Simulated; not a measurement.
# VNdO3, r2SCAN with spin-orbit coupling: a self-consistent calculation at fixed positions

Program: an electronic-structure code (development build), plane waves with its own PAW datasets. The cell is a known structure type with other elements put in, at an estimated volume. It was generated, and needn't be a real material.

## Input

Lengths are in Å, energies in eV and positions fractional. Keys for the starting density, mixing and convergence are left out.

```yaml
crystal:
  lattice:
    - [3.882168, 0.0, 0.0]
    - [0.0, 3.882168, 0.0]
    - [0.0, 0.0, 3.882168]
  atoms:
    - { symbol: V, position: [0.5, 0.5, 0.5] }
    - { symbol: Nd, position: [0.0, 0.0, 0.0] }
    - { symbol: O, position: [0.5, 0.5, 0.0] }
    - { symbol: O, position: [0.0, 0.5, 0.5] }
    - { symbol: O, position: [0.5, 0.0, 0.5] }
kpoints:
  mp_grid: { grid: [5, 5, 5], shift: [0.0, 0.0, 0.0] }
magnetization:
  noncollinear: true
  spin_orbit: true
scf:
  occupations: { method: fermi_dirac, width: 0.0585 }
hamiltonian:
  pseudopotentials: { kind: paw_fr }
  xc: r2scan
basis:
  ecutwfc: 500
```

## Result

- Free energy: -11955.8567 eV per cell, -2391.1713 eV per atom (its zero depends on the PAW datasets)
- Energy extrapolated to zero smearing: -11955.7718 eV per cell
- Valence electrons: 45
- k-points at the start of the run: 10
- Spin: spinor wavefunctions, with every site's spin moment under 0.01 μB

Electrons near each atom are the smooth valence density's integral over a sphere (radii in Å: V 1.40, Nd 1.40, O 0.95). The spheres may overlap, only waves up to 11 Å⁻¹ are summed, and the values aren't ionic charges.

| Atom | Electrons |
|---|---|
| V 1 | 13.40 |
| Nd 2 | 11.41 |
| O 3 | 5.77 |
| O 4 | 5.77 |
| O 5 | 5.77 |

Long-wave Fourier components of the smooth valence density, as the integral over the cell of the density times exp(-iG·r), in electrons:

| h k l | d, Å | Re | Im |
|---|---|---|---|
| 0 0 1 | 3.882 | -6.21 | 0.00 |
| 0 1 0 | 3.882 | -6.21 | 0.00 |
| 1 0 0 | 3.882 | -6.21 | 0.00 |
| 0 1 1 | 2.745 | 9.30 | 0.00 |
| 0 1 -1 | 2.745 | 9.30 | 0.00 |
| 1 0 1 | 2.745 | 9.30 | 0.00 |
| 1 0 -1 | 2.745 | 9.30 | 0.00 |
| 1 1 0 | 2.745 | 9.30 | 0.00 |
| 1 -1 0 | 2.745 | 9.30 | 0.00 |
| 1 1 1 | 2.241 | 8.31 | 0.00 |
| 1 1 -1 | 2.241 | 8.31 | 0.00 |
| 1 -1 1 | 2.241 | 8.31 | 0.00 |
| 1 -1 -1 | 2.241 | 8.31 | 0.00 |
| 0 0 2 | 1.941 | 17.1 | 0.00 |

A later search on this cell and these settings reached a state 687 meV per atom lower, so the state above isn't the ground state. An open f shell has many self-consistent states, and a run often ends in a higher one.
